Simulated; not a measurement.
# I2Sm2Cs2Se6, a composed functional: a self-consistent calculation at fixed positions

Program: an electronic-structure code (development build), plane waves with its own PAW datasets. The cell is a known structure type with other elements put in, at an estimated volume. It was generated, and needn't be a real material.

## Input

Lengths are in Å, energies in eV and positions fractional. Keys for the starting density, mixing and convergence are left out.

```yaml
crystal:
  lattice:
    - [4.430808, 0.0, 0.0]
    - [2.215404, -8.186044, 0.0]
    - [0.0, 0.0, -11.491927]
  atoms:
    - { symbol: I, position: [0.45454, 0.09092, 0.75] }
    - { symbol: I, position: [0.54546, 0.90908, 0.25] }
    - { symbol: Sm, position: [0.0, 0.0, 0.0] }
    - { symbol: Sm, position: [0.0, 0.0, 0.5] }
    - { symbol: Cs, position: [0.74311, 0.51378, 0.75] }
    - { symbol: Cs, position: [0.25689, 0.48622, 0.25] }
    - { symbol: Se, position: [0.37732, 0.24536, 0.95434] }
    - { symbol: Se, position: [0.62268, 0.75464, 0.45434] }
    - { symbol: Se, position: [0.62268, 0.75464, 0.04566] }
    - { symbol: Se, position: [0.37732, 0.24536, 0.54566] }
    - { symbol: Se, position: [0.06084, 0.87832, 0.75] }
    - { symbol: Se, position: [0.93916, 0.12168, 0.25] }
kpoints:
  mp_grid: { grid: [4, 3, 2], shift: [0.0, 0.5, 0.5] }
magnetization:
  spin_polarized: false
scf:
  occupations: { method: fermi_dirac, width: 0.0754 }
  lower_state_search: "off"
hamiltonian:
  pseudopotentials: { kind: paw }
  xc:
    exchange: { pbe: { weight: 1.0, kappa: 0.775, mu: 0.2357 } }
    correlation: pbe
basis:
  ecutwfc: 420
```

## Result

- Free energy: -75807.5235 eV per cell, -6317.2936 eV per atom (its zero depends on the PAW datasets)
- Energy extrapolated to zero smearing: -75807.0676 eV per cell
- Valence electrons: 180
- k-points at the start of the run: 7
- Spin: not polarised

Electrons near each atom are the smooth valence density's integral over a sphere (radii in Å: I 1.40, Sm 1.40, Cs 1.40, Se 1.40). The spheres may overlap, only waves up to 11 Å⁻¹ are summed, and the values aren't ionic charges.

| Atom | Electrons |
|---|---|
| I 1 | 15.08 |
| I 2 | 15.08 |
| Sm 3 | 13.63 |
| Sm 4 | 13.63 |
| Cs 5 | 6.67 |
| Cs 6 | 6.67 |
| Se 7 | 14.99 |
| Se 8 | 14.99 |
| Se 9 | 14.99 |
| Se 10 | 14.99 |
| Se 11 | 15.02 |
| Se 12 | 15.02 |

Long-wave Fourier components of the smooth valence density, as its integral over the cell times exp(-iG·r), in electrons:

| h k l | d, Å | Re | Im |
|---|---|---|---|
| 0 1 0 | 8.186 | 63.5 | 0.00 |
| 0 1 1 | 6.667 | 11.2 | 0.00 |
| 0 1 -1 | 6.667 | -11.2 | 0.00 |
| 0 0 2 | 5.746 | 4.07 | 0.00 |
| 0 1 2 | 4.703 | -5.85 | 0.00 |
| 0 1 -2 | 4.703 | -5.85 | 0.00 |
| 1 0 0 | 4.277 | -15.5 | 0.00 |
| 1 1 0 | 4.277 | -15.5 | 0.00 |
| 0 2 0 | 4.093 | -8.74 | 0.00 |
| 1 0 1 | 4.008 | 17.1 | 0.00 |
| 1 0 -1 | 4.008 | -17.1 | 0.00 |
| 1 1 1 | 4.008 | -17.1 | 0.00 |
| 1 1 -1 | 4.008 | 17.1 | 0.00 |
| 0 2 1 | 3.856 | -0.90 | 0.00 |

This state isn't known to be the ground state.
